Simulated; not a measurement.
# TmTlCa2I2F2, a composed functional: a self-consistent calculation at fixed positions

Program: an electronic-structure code (development build), plane waves with its own PAW datasets. The cell is a stack of two films. It was generated, and needn't be a real material.

## Input

Lengths are in Å, energies in eV and positions fractional. Keys for the starting density, mixing and convergence are left out.

```yaml
crystal:
  lattice:
    - [3.930448, -0.015058, 0.022494]
    - [-0.015058, 3.901813, 0.003528]
    - [0.069286, 0.010868, 12.074304]
  atoms:
    - { symbol: Tm, position: [0.954728, 0.701461, 0.199094] }
    - { symbol: Tl, position: [0.469392, 0.209712, 0.070155] }
    - { symbol: Ca, position: [0.442288, 0.897625, 0.37205] }
    - { symbol: Ca, position: [0.94891, 0.396767, 0.792431] }
    - { symbol: I, position: [0.407789, 0.895326, 0.673807] }
    - { symbol: I, position: [0.926547, 0.382266, 0.484275] }
    - { symbol: F, position: [0.944355, 0.898385, 0.913523] }
    - { symbol: F, position: [0.431399, 0.394175, 0.91442] }
kpoints:
  mp_grid: { grid: [5, 5, 2], shift: [0.5, 0.0, 0.0] }
magnetization:
  spin_polarized: false
scf:
  occupations: { method: methfessel_paxton, width: 0.1391 }
  lower_state_search: "off"
hamiltonian:
  pseudopotentials: { kind: paw }
  xc: { exchange: { pbe: 0.11, b88: 0.89 }, correlation: lda }
basis:
  ecutwfc: 420
```

## Result

- Free energy: -45113.4240 eV per cell, -5639.1780 eV per atom (its zero depends on the PAW datasets)
- Energy extrapolated to zero smearing: -45113.4320 eV per cell
- Valence electrons: 104
- k-points at the start of the run: 26
- Spin: not polarised

Electrons near each atom are the smooth valence density's integral over a sphere (radii in Å: Tm 1.40, Tl 1.40, Ca 1.40, I 1.40, F 0.96). The spheres may overlap, only waves up to 11 Å⁻¹ are summed, and the values aren't ionic charges.

| Atom | Electrons |
|---|---|
| Tm 1 | 21.02 |
| Tl 2 | 11.46 |
| Ca 3 | 8.62 |
| Ca 4 | 8.42 |
| I 5 | 15.31 |
| I 6 | 15.27 |
| F 7 | 6.69 |
| F 8 | 6.77 |

Long-wave Fourier components of the smooth valence density, as its integral over the cell times exp(-iG·r), in electrons:

| h k l | d, Å | Re | Im |
|---|---|---|---|
| 0 0 1 | 12.074 | 2.24 | -4.08 |
| 0 0 2 | 6.037 | -4.80 | -5.45 |
| 0 0 3 | 4.025 | -12.8 | -0.41 |
| 1 0 0 | 3.930 | 9.62 | 1.34 |
| 0 1 0 | 3.902 | -2.25 | 7.90 |
| 1 0 1 | 3.750 | 4.80 | -12.3 |
| 1 0 -1 | 3.725 | -9.00 | 11.4 |
| 0 1 1 | 3.715 | 11.5 | 3.41 |
| 0 1 -1 | 3.711 | -12.0 | -5.95 |
| 1 0 2 | 3.311 | -9.97 | 5.19 |
| 0 1 2 | 3.280 | 5.22 | -30.1 |
| 1 0 -2 | 3.276 | -4.52 | -1.39 |
| 0 1 -2 | 3.274 | -12.7 | -20.8 |
| 0 0 4 | 3.018 | -0.12 | 26.1 |

This state isn't known to be the ground state.
